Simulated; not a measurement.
# SiGeH6, r2SCAN: a self-consistent calculation at fixed positions

Program: an electronic-structure code (development build), plane waves with its own PAW datasets. The system is an isolated atom, molecule or cluster in a periodic box.

## Input

Lengths are in Å, energies in eV and positions fractional. Keys for the starting density, mixing and convergence are left out.

```yaml
crystal:
  lattice:
    - [11.504415, 0.0, 0.0]
    - [0.0, 11.581834, 0.0]
    - [0.0, 0.0, 10.838219]
  atoms:
    - { symbol: Si, position: [0.405017387, 0.46761526, 0.507849143], spin: 0.5 }
    - { symbol: Ge, position: [0.599635962, 0.516206358, 0.47684576], spin: 0.5 }
    - { symbol: H, position: [0.334421218, 0.535111251, 0.428315724], spin: 0.0 }
    - { symbol: H, position: [0.373010734, 0.490028458, 0.629561992], spin: 0.0 }
    - { symbol: H, position: [0.388563689, 0.34918111, 0.476045839], spin: 0.0 }
    - { symbol: H, position: [0.665578782, 0.489608702, 0.592442639], spin: 0.0 }
    - { symbol: H, position: [0.602873475, 0.65081889, 0.457426158], spin: 0.0 }
    - { symbol: H, position: [0.650346402, 0.456485743, 0.370438008], spin: 0.0 }
kpoints:
  mp_grid: { grid: [1, 1, 1], shift: [0.0, 0.0, 0.0] }
magnetization:
  spin_polarized: true
scf:
  occupations: { method: fermi_dirac }
hamiltonian:
  pseudopotentials: { kind: paw }
  xc: r2scan
basis:
  ecutwfc: 500
total_charge: 1
```

## Result

- Free energy: -5028.6609 eV per cell, -628.5826 eV per atom (its zero depends on the PAW datasets)
- Energy extrapolated to zero smearing: -5028.6599 eV per cell
- Valence electrons: 23
- k-points at the start of the run: 1
- Spin: collinear
- Total spin moment of the cell: about 1.0 μB

Electrons near each atom are the smooth valence density's integral over a sphere (radii in Å: Si 1.40, Ge 1.40, H 0.66). The spheres may overlap, only waves up to 11 Å⁻¹ are summed, and the values aren't ionic charges. The spin moments are the program's own, from other spheres that don't overlap.

| Atom | Electrons | Spin moment, μB |
|---|---|---|
| Si 1 | 3.99 | 0.03 |
| Ge 2 | 13.46 | 0.03 |
| H 3 | 0.74 | 0.02 |
| H 4 | 0.76 | 0.01 |
| H 5 | 0.73 | 0.03 |
| H 6 | 0.68 | 0.03 |
| H 7 | 0.63 | 0.05 |
| H 8 | 0.71 | 0.01 |

Long-wave Fourier components of the smooth valence density, as its integral over the cell times exp(-iG·r), in electrons:

| h k l | d, Å | Re | Im |
|---|---|---|---|
| 0 1 0 | 11.582 | -21.2 | 0.50 |
| 1 0 0 | 11.504 | -17.2 | 5.87 |
| 0 0 1 | 10.838 | -21.1 | -2.02 |
| 1 1 0 | 8.162 | 14.2 | -6.27 |
| 1 -1 0 | 8.162 | 17.5 | -5.37 |
| 0 1 1 | 7.914 | 19.7 | 1.22 |
| 0 1 -1 | 7.914 | 19.2 | -2.35 |
| 1 0 1 | 7.889 | 17.3 | -4.09 |
| 1 0 -1 | 7.889 | 14.4 | -7.19 |
| 1 1 1 | 6.520 | -14.6 | 4.77 |
| 1 1 -1 | 6.520 | -11.4 | 7.40 |
| 1 -1 1 | 6.520 | -17.4 | 3.68 |
| 1 -1 -1 | 6.520 | -15.1 | 6.53 |
| 0 2 0 | 5.791 | 17.1 | -1.14 |

This state isn't known to be the ground state.
